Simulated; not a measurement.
# Sn7GaRu2Li2, r2SCAN: a self-consistent calculation at fixed positions

Program: an electronic-structure code (development build), plane waves with its own PAW datasets. The cell is a crystal's, with a point defect. It was generated, and needn't be a real material.

## Input

Lengths are in Å, energies in eV and positions fractional. Keys for the starting density, mixing and convergence are left out.

```yaml
crystal:
  lattice:
    - [-0.054586, 6.519991, 0.000112]
    - [6.495611, -0.054586, 0.004205]
    - [3.216968, 3.232608, -5.57828]
  atoms:
    - { symbol: Sn, position: [0.711597, 0.519093, 0.280391] }
    - { symbol: Sn, position: [0.522114, 0.019537, 0.282994] }
    - { symbol: Ga, position: [0.031566, 0.203316, 0.263904] }
    - { symbol: Sn, position: [0.209118, 0.719802, 0.260668] }
    - { symbol: Sn, position: [0.789706, 0.296436, 0.738279] }
    - { symbol: Sn, position: [0.964765, 0.795778, 0.730131] }
    - { symbol: Sn, position: [0.475775, 0.966596, 0.735801] }
    - { symbol: Sn, position: [0.297483, 0.466695, 0.729574] }
    - { symbol: Ru, position: [0.238411, 0.233427, 0.52015] }
    - { symbol: Ru, position: [0.746348, 0.758259, 0.492795] }
    - { symbol: Li, position: [0.992971, 0.993061, 0.009219] }
    - { symbol: Li, position: [0.488868, 0.5055, 0.001011] }
kpoints:
  mp_grid: { grid: [3, 3, 3], shift: [0.5, 0.0, 0.5] }
magnetization:
  spin_polarized: false
scf:
  occupations: { method: fermi_dirac }
  lower_state_search: "off"
hamiltonian:
  pseudopotentials: { kind: paw }
  xc: r2scan
basis:
  ecutwfc: 500
```

## Result

- Free energy: -58254.6348 eV per cell, -4854.5529 eV per atom (its zero depends on the PAW datasets)
- Energy extrapolated to zero smearing: -58254.5511 eV per cell
- Valence electrons: 149
- k-points at the start of the run: 14
- Spin: not polarised

Electrons near each atom are the smooth valence density's integral over a sphere (radii in Å: Sn 1.40, Ga 1.40, Ru 1.40, Li 1.40). The spheres may overlap, only waves up to 11 Å⁻¹ are summed, and the values aren't ionic charges.

| Atom | Electrons |
|---|---|
| Sn 1 | 12.31 |
| Sn 2 | 12.35 |
| Ga 3 | 11.92 |
| Sn 4 | 12.30 |
| Sn 5 | 12.29 |
| Sn 6 | 12.32 |
| Sn 7 | 12.35 |
| Sn 8 | 12.33 |
| Ru 9 | 15.24 |
| Ru 10 | 15.33 |
| Li 11 | 2.96 |
| Li 12 | 2.89 |

Long-wave Fourier components of the smooth valence density, as its integral over the cell times exp(-iG·r), in electrons:

| h k l | d, Å | Re | Im |
|---|---|---|---|
| 1 0 0 | 5.629 | -0.11 | 0.30 |
| 1 0 1 | 5.629 | 1.46 | -2.12 |
| 0 1 0 | 5.617 | 3.23 | 0.68 |
| 0 1 1 | 5.611 | 0.64 | -1.28 |
| 0 0 1 | 5.580 | -33.7 | 1.39 |
| 1 -1 0 | 4.640 | 6.67 | -0.05 |
| 1 1 1 | 4.563 | 5.54 | 0.14 |
| 1 -1 1 | 3.570 | -16.7 | 2.31 |
| 1 -1 -1 | 3.566 | -15.9 | -1.16 |
| 1 1 0 | 3.534 | -15.8 | -3.59 |
| 1 1 2 | 3.531 | -13.9 | 0.36 |
| 2 0 1 | 3.260 | -5.47 | 1.28 |
| 0 2 1 | 3.248 | -6.65 | 0.62 |
| 1 0 -1 | 3.231 | 0.32 | 0.56 |

This state isn't known to be the ground state.
